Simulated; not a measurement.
# Zn2Ga2S3, PBEsol: a self-consistent calculation at fixed positions

Program: an electronic-structure code (development build), plane waves with its own PAW datasets. The cell is a crystal's, with a point defect. It was generated, and needn't be a real material.

## Input

Lengths are in Å, energies in eV and positions fractional. Keys for the starting density, mixing and convergence are left out.

```yaml
crystal:
  lattice:
    - [-0.061144, 5.53834, -0.015617]
    - [5.421658, -0.061144, -0.026056]
    - [2.705776, 2.753893, -5.35103]
  atoms:
    - { symbol: Zn, position: [0.016722, 0.99395, 0.984389] }
    - { symbol: Zn, position: [0.751393, 0.254252, 0.502643] }
    - { symbol: Ga, position: [0.51278, 0.504854, 0.014047] }
    - { symbol: Ga, position: [0.243528, 0.735458, 0.527999] }
    - { symbol: S, position: [0.348474, 0.404202, 0.747415] }
    - { symbol: S, position: [0.612218, 0.093761, 0.283308] }
    - { symbol: S, position: [0.860435, 0.889968, 0.743641] }
kpoints:
  mp_grid: { grid: [4, 4, 4], shift: [0.5, 0.5, 0.5] }
magnetization:
  spin_polarized: false
scf:
  occupations: { method: fermi_dirac, width: 0.1367 }
  lower_state_search: "off"
hamiltonian:
  pseudopotentials: { kind: paw }
  xc: pbesol
basis:
  ecutwfc: 420
```

## Result

- Free energy: -16703.1197 eV per cell, -2386.1600 eV per atom (its zero depends on the PAW datasets)
- Energy extrapolated to zero smearing: -16703.0503 eV per cell
- Valence electrons: 68
- k-points at the start of the run: 32
- Spin: not polarised

Electrons near each atom are the smooth valence density's integral over a sphere (radii in Å: Zn 1.40, Ga 1.40, S 1.32). The spheres may overlap, only waves up to 11 Å⁻¹ are summed, and the values aren't ionic charges.

| Atom | Electrons |
|---|---|
| Zn 1 | 11.19 |
| Zn 2 | 11.26 |
| Ga 3 | 11.98 |
| Ga 4 | 12.37 |
| S 5 | 5.52 |
| S 6 | 5.39 |
| S 7 | 5.46 |

Long-wave Fourier components of the smooth valence density, as its integral over the cell times exp(-iG·r), in electrons:

| h k l | d, Å | Re | Im |
|---|---|---|---|
| 0 0 1 | 5.330 | -1.16 | 6.69 |
| 1 0 1 | 4.926 | 4.12 | 5.29 |
| 1 0 0 | 4.902 | -3.33 | 1.57 |
| 0 1 1 | 4.851 | -4.74 | -1.38 |
| 0 1 0 | 4.813 | 1.22 | -0.57 |
| 1 -1 0 | 3.917 | 3.32 | 0.96 |
| 1 1 1 | 3.831 | -3.68 | -0.70 |
| 1 -1 -1 | 3.161 | 37.1 | -8.59 |
| 1 -1 1 | 3.152 | 34.6 | 4.52 |
| 1 1 2 | 3.127 | 34.7 | -12.5 |
| 1 1 0 | 3.095 | 34.5 | 7.66 |
| 1 0 2 | 2.998 | -1.78 | 0.61 |
| 0 1 2 | 2.985 | -0.03 | 6.13 |
| 1 0 -1 | 2.983 | -4.03 | -3.85 |

This state isn't known to be the ground state.
